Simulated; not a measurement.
# Sb2Pd6, PBE: a self-consistent calculation at fixed positions

Program: an electronic-structure code (development build), plane waves with its own PAW datasets. The cell is a known structure type with other elements put in, then strained and with its atoms displaced. It was generated, and needn't be a real material.

## Input

Lengths are in Å, energies in eV and positions fractional. Keys for the starting density, mixing and convergence are left out.

```yaml
crystal:
  lattice:
    - [3.073338, 4.956798, -0.011172]
    - [-2.809196, 4.804296, -0.0192]
    - [-0.080571, -3.27003, 5.433467]
  atoms:
    - { symbol: Sb, position: [0.140366, 0.17285, 0.493339] }
    - { symbol: Sb, position: [0.852726, 0.845216, 0.513037] }
    - { symbol: Pd, position: [0.442693, 0.030098, 0.211994] }
    - { symbol: Pd, position: [0.706237, 0.502722, 0.244739] }
    - { symbol: Pd, position: [0.069431, 0.705095, 0.219093] }
    - { symbol: Pd, position: [0.573182, 0.934841, 0.757819] }
    - { symbol: Pd, position: [0.195301, 0.586165, 0.756167] }
    - { symbol: Pd, position: [0.908015, 0.226083, 0.782676] }
kpoints:
  mp_grid: { grid: [4, 4, 4], shift: [0.0, 0.0, 0.5] }
magnetization:
  spin_polarized: false
scf:
  occupations: { method: fermi_dirac }
  lower_state_search: "off"
hamiltonian:
  pseudopotentials: { kind: paw }
  xc: pbe
basis:
  ecutwfc: 420
```

## Result

- Free energy: -54800.5656 eV per cell, -6850.0707 eV per atom (its zero depends on the PAW datasets)
- Energy extrapolated to zero smearing: -54800.5201 eV per cell
- Valence electrons: 138
- k-points at the start of the run: 32
- Spin: not polarised

Electrons near each atom are the smooth valence density's integral over a sphere (radii in Å: Sb 1.40, Pd 1.40). The spheres may overlap, only waves up to 11 Å⁻¹ are summed, and the values aren't ionic charges.

| Atom | Electrons |
|---|---|
| Sb 1 | 13.66 |
| Sb 2 | 14.69 |
| Pd 3 | 17.30 |
| Pd 4 | 17.59 |
| Pd 5 | 17.37 |
| Pd 6 | 17.30 |
| Pd 7 | 17.69 |
| Pd 8 | 17.62 |

Long-wave Fourier components of the smooth valence density, as its integral over the cell times exp(-iG·r), in electrons:

| h k l | d, Å | Re | Im |
|---|---|---|---|
| 0 0 1 | 5.423 | -13.0 | 0.86 |
| 1 0 0 | 4.913 | 14.4 | 3.94 |
| 0 1 0 | 4.701 | 10.8 | 10.0 |
| 1 1 -1 | 4.678 | 15.0 | -6.07 |
| 1 0 -1 | 4.356 | -14.0 | -9.06 |
| 0 1 -1 | 4.220 | -19.5 | -7.43 |
| 1 1 0 | 4.170 | -18.0 | 2.22 |
| 1 0 1 | 3.192 | -9.21 | 6.31 |
| 1 1 -2 | 3.133 | -5.86 | -8.50 |
| 0 1 1 | 3.126 | 2.22 | 6.86 |
| 1 -1 0 | 2.938 | -17.7 | 2.20 |
| 2 1 -1 | 2.910 | -3.53 | -3.66 |
| 1 2 -1 | 2.783 | -20.1 | -2.69 |
| 1 0 -2 | 2.752 | 13.7 | -6.33 |

This state isn't known to be the ground state.
